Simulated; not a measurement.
# Bi2Pd4O8Li2, PBE: a self-consistent calculation at fixed positions

Program: an electronic-structure code (development build), plane waves with its own PAW datasets. The cell is strained, with displaced atoms. It was generated, and needn't be a real material.

## Input

Lengths are in Å, energies in eV and positions fractional. Keys for the starting density, mixing and convergence are left out.

```yaml
crystal:
  lattice:
    - [6.888372, 0.014822, -0.015202]
    - [0.014822, 6.960147, 0.011685]
    - [-0.009581, 0.007365, 4.391666]
  atoms:
    - { symbol: Bi, position: [0.252733, 0.256653, 0.485056] }
    - { symbol: Bi, position: [0.757256, 0.749968, 0.507216] }
    - { symbol: Pd, position: [0.992958, 0.999364, 0.004726] }
    - { symbol: Pd, position: [0.495439, 0.004302, 0.005315] }
    - { symbol: Pd, position: [0.497493, 0.498324, 0.99439] }
    - { symbol: Pd, position: [0.996934, 0.497944, 0.997967] }
    - { symbol: O, position: [0.255344, 0.978566, 0.23345] }
    - { symbol: O, position: [0.51979, 0.250771, 0.239833] }
    - { symbol: O, position: [0.247924, 0.51933, 0.234437] }
    - { symbol: O, position: [0.976916, 0.246384, 0.23306] }
    - { symbol: O, position: [0.748961, 0.0266, 0.764903] }
    - { symbol: O, position: [0.023243, 0.742908, 0.777609] }
    - { symbol: O, position: [0.749433, 0.476172, 0.764271] }
    - { symbol: O, position: [0.473174, 0.752663, 0.76876] }
    - { symbol: Li, position: [0.746071, 0.250958, 0.508831] }
    - { symbol: Li, position: [0.245988, 0.758429, 0.50862] }
kpoints:
  mp_grid: { grid: [3, 3, 4], shift: [0.0, 0.0, 0.0] }
magnetization:
  spin_polarized: false
scf:
  occupations: { method: fermi_dirac }
  lower_state_search: "off"
hamiltonian:
  pseudopotentials: { kind: paw }
  xc: pbe
basis:
  ecutwfc: 420
```

## Result

- Free energy: -57629.7304 eV per cell, -3601.8582 eV per atom (its zero depends on the PAW datasets)
- Energy extrapolated to zero smearing: -57629.7264 eV per cell
- Valence electrons: 156
- k-points at the start of the run: 19
- Spin: not polarised

Electrons near each atom are the smooth valence density's integral over a sphere (radii in Å: Bi 1.40, Pd 1.40, O 0.95, Li 1.40). The spheres may overlap, only waves up to 11 Å⁻¹ are summed, and the values aren't ionic charges.

| Atom | Electrons |
|---|---|
| Bi 1 | 12.94 |
| Bi 2 | 12.83 |
| Pd 3 | 17.59 |
| Pd 4 | 17.64 |
| Pd 5 | 17.58 |
| Pd 6 | 17.68 |
| O 7 | 5.69 |
| O 8 | 5.70 |
| O 9 | 5.70 |
| O 10 | 5.68 |
| O 11 | 5.68 |
| O 12 | 5.70 |
| O 13 | 5.69 |
| O 14 | 5.65 |
| Li 15 | 3.71 |
| Li 16 | 3.61 |

Long-wave Fourier components of the smooth valence density, as its integral over the cell times exp(-iG·r), in electrons:

| h k l | d, Å | Re | Im |
|---|---|---|---|
| 0 1 0 | 6.960 | -0.49 | -1.11 |
| 1 0 0 | 6.888 | 0.17 | 0.05 |
| 1 1 0 | 4.907 | -12.0 | 1.80 |
| 1 -1 0 | 4.886 | 11.1 | -0.71 |
| 0 0 1 | 4.392 | 36.3 | -0.54 |
| 0 1 1 | 3.720 | -17.7 | -1.73 |
| 1 0 -1 | 3.711 | 18.1 | 0.21 |
| 0 1 -1 | 3.708 | 18.2 | 1.62 |
| 1 0 1 | 3.696 | -17.7 | -0.14 |
| 0 2 0 | 3.480 | 28.2 | 0.53 |
| 2 0 0 | 3.444 | 28.0 | 4.17 |
| 1 -1 -1 | 3.275 | -13.6 | 1.09 |
| 1 1 -1 | 3.273 | 13.4 | -1.51 |
| 1 1 1 | 3.271 | 13.6 | 0.92 |

This state isn't known to be the ground state.
